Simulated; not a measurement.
# Ag2YI, r2SCAN: a self-consistent calculation at fixed positions

Program: an electronic-structure code (development build), plane waves with its own PAW datasets. The cell is a known structure type with other elements put in, then strained and with its atoms displaced. It was generated, and needn't be a real material.

## Input

Lengths are in Å, energies in eV and positions fractional. Keys for the starting density, mixing and convergence are left out.

```yaml
crystal:
  lattice:
    - [-0.035684, 3.662802, 3.720216]
    - [3.6377, 0.05297, 3.631562]
    - [3.6906, 3.627049, 7.0e-05]
  atoms:
    - { symbol: Ag, position: [0.312939, 0.194557, 0.199353] }
    - { symbol: Ag, position: [0.636669, 0.854984, 0.712416] }
    - { symbol: "Y", position: [0.496832, 0.542518, 0.439397] }
    - { symbol: I, position: [0.971444, 0.923991, 0.080283] }
kpoints:
  mp_grid: { grid: [4, 4, 4], shift: [0.5, 0.0, 0.0] }
magnetization:
  spin_polarized: false
scf:
  occupations: { method: cold, width: 0.0486 }
  lower_state_search: "off"
hamiltonian:
  pseudopotentials: { kind: paw }
  xc: r2scan
basis:
  ecutwfc: 500
```

## Result

- Free energy: -26594.6139 eV per cell, -6648.6535 eV per atom (its zero depends on the PAW datasets)
- Energy extrapolated to zero smearing: -26594.6134 eV per cell
- Valence electrons: 66
- k-points at the start of the run: 32
- Spin: not polarised

Electrons near each atom are the smooth valence density's integral over a sphere (radii in Å: Ag 1.40, Y 1.40, I 1.40). The spheres may overlap, only waves up to 11 Å⁻¹ are summed, and the values aren't ionic charges.

| Atom | Electrons |
|---|---|
| Ag 1 | 18.16 |
| Ag 2 | 18.16 |
| Y 3 | 8.84 |
| I 4 | 15.13 |

Long-wave Fourier components of the smooth valence density, as its integral over the cell times exp(-iG·r), in electrons:

| h k l | d, Å | Re | Im |
|---|---|---|---|
| 1 0 0 | 4.285 | -10.6 | -0.41 |
| 1 1 1 | 4.231 | 5.75 | 1.06 |
| 0 0 1 | 4.229 | 5.78 | -8.48 |
| 0 1 0 | 4.150 | 19.0 | 5.40 |
| 0 1 1 | 3.681 | -6.27 | -2.53 |
| 1 1 0 | 3.674 | -13.3 | 5.44 |
| 1 0 1 | 3.618 | -5.76 | -11.7 |
| 1 0 -1 | 2.632 | 29.8 | 1.87 |
| 2 1 1 | 2.610 | 30.0 | 11.7 |
| 1 1 2 | 2.587 | 31.0 | 10.9 |
| 1 -1 0 | 2.574 | 22.9 | 2.00 |
| 1 2 1 | 2.570 | 30.6 | 6.99 |
| 0 1 -1 | 2.547 | 25.9 | -3.62 |
| 2 1 0 | 2.242 | 12.3 | 8.03 |

This state isn't known to be the ground state.
